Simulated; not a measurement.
# F6FeSn, PBE: a self-consistent calculation at fixed positions

Program: an electronic-structure code (development build), plane waves with its own PAW datasets. The cell is strained, with displaced atoms. It was generated, and needn't be a real material.

## Input

Lengths are in Å, energies in eV and positions fractional. Keys for the starting density, mixing and convergence are left out.

```yaml
crystal:
  lattice:
    - [5.072787, 0.085811, 0.167439]
    - [-2.462079, 4.490397, -0.109843]
    - [-2.362685, 1.441363, 4.465526]
  atoms:
    - { symbol: F, position: [0.399786, 0.985349, 0.267919] }
    - { symbol: F, position: [0.994627, 0.176742, 0.255403] }
    - { symbol: F, position: [0.810814, 0.586861, 0.23702] }
    - { symbol: F, position: [0.575125, 0.009292, 0.728576] }
    - { symbol: F, position: [0.000535, 0.782005, 0.770375] }
    - { symbol: F, position: [0.197605, 0.429185, 0.748344] }
    - { symbol: Fe, position: [0.490067, 0.514707, 0.489451] }
    - { symbol: Sn, position: [0.995272, 0.986913, 0.992193] }
kpoints:
  mp_grid: { grid: [4, 4, 4], shift: [0.0, 0.0, 0.5] }
magnetization:
  spin_polarized: false
scf:
  occupations: { method: cold, width: 0.0673 }
  lower_state_search: "off"
hamiltonian:
  pseudopotentials: { kind: paw }
  xc: pbe
basis:
  ecutwfc: 420
```

## Result

- Free energy: -15351.1589 eV per cell, -1918.8949 eV per atom (its zero depends on the PAW datasets)
- Energy extrapolated to zero smearing: -15351.1589 eV per cell
- Valence electrons: 72
- k-points at the start of the run: 32
- Spin: not polarised

Electrons near each atom are the smooth valence density's integral over a sphere (radii in Å: F 0.96, Fe 1.40, Sn 1.40). The spheres may overlap, only waves up to 11 Å⁻¹ are summed, and the values aren't ionic charges.

| Atom | Electrons |
|---|---|
| F 1 | 6.71 |
| F 2 | 6.68 |
| F 3 | 6.73 |
| F 4 | 6.67 |
| F 5 | 6.73 |
| F 6 | 6.67 |
| Fe 7 | 14.63 |
| Sn 8 | 13.02 |

Long-wave Fourier components of the smooth valence density, as its integral over the cell times exp(-iG·r), in electrons:

| h k l | d, Å | Re | Im |
|---|---|---|---|
| 0 0 1 | 4.550 | -3.41 | -0.44 |
| 1 0 0 | 4.328 | 3.30 | -1.27 |
| 0 1 0 | 4.318 | 2.58 | 3.31 |
| 1 -1 -1 | 4.077 | 4.65 | -1.65 |
| 1 -1 0 | 3.783 | 16.3 | 0.39 |
| 0 1 1 | 3.752 | 15.2 | 0.31 |
| 1 0 -1 | 3.662 | 18.2 | 1.16 |
| 1 0 1 | 2.786 | 24.5 | 1.75 |
| 0 1 -1 | 2.744 | 20.5 | 1.13 |
| 1 1 0 | 2.634 | 5.38 | 0.80 |
| 1 -1 -2 | 2.608 | 20.3 | -0.68 |
| 1 -2 -1 | 2.556 | 7.58 | 1.56 |
| 2 -1 -1 | 2.531 | 1.33 | -0.05 |
| 1 -1 1 | 2.382 | -6.65 | -4.81 |

This state isn't known to be the ground state.
